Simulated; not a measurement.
# Y2Cl2O2, a composed functional: a self-consistent calculation at fixed positions

Program: an electronic-structure code (development build), plane waves with its own PAW datasets. The cell is a known structure type with other elements put in, then strained and with its atoms displaced. It was generated, and needn't be a real material.

## Input

Lengths are in Å, energies in eV and positions fractional. Keys for the starting density, mixing and convergence are left out.

```yaml
crystal:
  lattice:
    - [4.260492, -0.012269, 0.004026]
    - [-2.140871, 3.704487, 0.006288]
    - [-2.127112, 1.254813, 7.084156]
  atoms:
    - { symbol: "Y", position: [0.216806, 0.765169, 0.724383] }
    - { symbol: "Y", position: [0.769825, 0.262233, 0.265022] }
    - { symbol: Cl, position: [0.353269, 0.617011, 0.121399] }
    - { symbol: Cl, position: [0.632712, 0.360958, 0.868616] }
    - { symbol: O, position: [0.153224, 0.905005, 0.351033] }
    - { symbol: O, position: [0.900669, 0.107956, 0.659934] }
kpoints:
  mp_grid: { grid: [5, 5, 3], shift: [0.5, 0.0, 0.0] }
magnetization:
  spin_polarized: false
scf:
  occupations: { method: fermi_dirac, width: 0.0162 }
  lower_state_search: "off"
hamiltonian:
  pseudopotentials: { kind: paw }
  xc:
    exchange: { pbe: { weight: 1.0, kappa: 0.806, mu: 0.2293 } }
    correlation: pbe
basis:
  ecutwfc: 420
```

## Result

- Free energy: -11018.7065 eV per cell, -1836.4511 eV per atom (its zero depends on the PAW datasets)
- Energy extrapolated to zero smearing: -11018.7065 eV per cell
- Valence electrons: 48
- k-points at the start of the run: 38
- Spin: not polarised

Electrons near each atom are the smooth valence density's integral over a sphere (radii in Å: Y 1.40, Cl 1.28, O 0.95). The spheres may overlap, only waves up to 11 Å⁻¹ are summed, and the values aren't ionic charges.

| Atom | Electrons |
|---|---|
| Y 1 | 8.80 |
| Y 2 | 8.73 |
| Cl 3 | 6.41 |
| Cl 4 | 6.42 |
| O 5 | 5.56 |
| O 6 | 5.57 |

Long-wave Fourier components of the smooth valence density, as the integral over the cell of the density times exp(-iG·r), in electrons:

| h k l | d, Å | Re | Im |
|---|---|---|---|
| 0 0 1 | 7.083 | -0.28 | 0.46 |
| 1 -1 -1 | 3.647 | -0.06 | -0.38 |
| 0 1 0 | 3.641 | 2.22 | -0.77 |
| 1 0 0 | 3.631 | 3.54 | -1.40 |
| 0 0 2 | 3.542 | -15.7 | -0.56 |
| 0 1 1 | 3.498 | -11.5 | 0.63 |
| 1 -1 0 | 3.494 | -11.5 | -1.67 |
| 1 0 -1 | 3.475 | -9.34 | -0.34 |
| 1 -1 -2 | 3.038 | -5.62 | 1.85 |
| 1 0 1 | 3.032 | -5.99 | 2.09 |
| 0 1 -1 | 3.029 | -5.55 | -1.50 |
| 0 1 2 | 2.796 | -0.32 | 1.35 |
| 1 -1 1 | 2.790 | -0.83 | 1.72 |
| 1 0 -2 | 2.778 | -2.13 | 0.70 |

This state isn't known to be the ground state.
